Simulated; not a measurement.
# Se2Cr, r2SCAN +U with spin-orbit coupling: a self-consistent calculation at fixed positions

Program: an electronic-structure code (development build), plane waves with its own PAW datasets. The cell is strained, with displaced atoms. It was generated, and needn't be a real material.

## Input

Lengths are in Å, energies in eV and positions fractional. Keys for the starting density, mixing and convergence are left out.

```yaml
crystal:
  lattice:
    - [3.047241, 1.771407, -0.041248]
    - [3.087773, -1.840778, 0.001701]
    - [1.110549, 0.124368, -11.42998]
  atoms:
    - { symbol: Se, position: [0.297496, 0.30272, 0.115505] }
    - { symbol: Se, position: [0.71259, 0.664943, 0.879439] }
    - { symbol: Cr, position: [0.991815, 0.988819, 0.009766], spin: 3, spin_axis: [0.10341, -0.94996, -0.29476] }
kpoints:
  mp_grid: { grid: [6, 6, 2], shift: [0.0, 0.0, 0.0] }
magnetization:
  noncollinear: true
  spin_orbit: true
scf:
  occupations: { method: fermi_dirac }
hamiltonian:
  pseudopotentials: { kind: paw_fr }
  xc: r2scan
  hubbard:
    projectors: all-electron-ortho-atomic
    sites: [{ species: Cr, l: d, u_eff: 4.4 }]
basis:
  ecutwfc: 500
```

## Result

- Free energy: -14330.3495 eV per cell, -4776.7832 eV per atom (its zero depends on the PAW datasets)
- Energy extrapolated to zero smearing: -14330.3208 eV per cell
- Valence electrons: 46
- k-points at the start of the run: 72
- Spin: spinor wavefunctions
- Total spin moment of the cell: about (0.3, -2.4, -0.7) μB

Electrons near each atom are the smooth valence density's integral over a sphere (radii in Å: Se 1.40, Cr 1.40). The spheres may overlap, only waves up to 11 Å⁻¹ are summed, and the values aren't ionic charges. The spin moments are the program's own, under a smooth weight round each atom that overlaps its neighbours', so an atom can show some of a neighbour's spin and they needn't add up to the total.

| Atom | Electrons | Spin moment (x, y, z), μB |
|---|---|---|
| Se 1 | 15.19 | -0.03, 0.23, 0.07 |
| Se 2 | 14.98 | -0.03, 0.28, 0.09 |
| Cr 3 | 13.52 | 0.32, -2.89, -0.90 |

Eigenvalues of the Hubbard occupation matrices (spin and orbital together):

- Cr 3 3d: 0.05 0.05 0.06 0.22 0.24 0.62 0.63 0.97 0.98 0.98

Long-wave Fourier components of the smooth valence density, as the integral over the cell of the density times exp(-iG·r), in electrons:

| h k l | d, Å | Re | Im |
|---|---|---|---|
| 0 0 1 | 11.420 | 36.3 | -0.46 |
| 0 0 2 | 5.710 | 14.6 | -1.43 |
| 0 0 3 | 3.807 | -4.52 | -2.69 |
| 0 1 0 | 3.142 | 0.27 | -0.31 |
| 1 0 0 | 3.074 | 3.67 | 0.66 |
| 0 1 1 | 3.055 | -10.7 | -2.32 |
| 1 1 0 | 3.050 | -7.40 | -0.01 |
| 1 1 1 | 3.026 | 6.57 | 0.35 |
| 1 0 1 | 3.024 | -9.10 | 0.19 |
| 0 1 -1 | 3.004 | 15.9 | 1.77 |
| 1 0 -1 | 2.916 | 18.9 | 0.56 |
| 1 1 -1 | 2.874 | -12.2 | 0.52 |
| 0 0 4 | 2.855 | -11.9 | -3.54 |
| 1 1 2 | 2.814 | 20.9 | 1.22 |

This state isn't known to be the ground state.
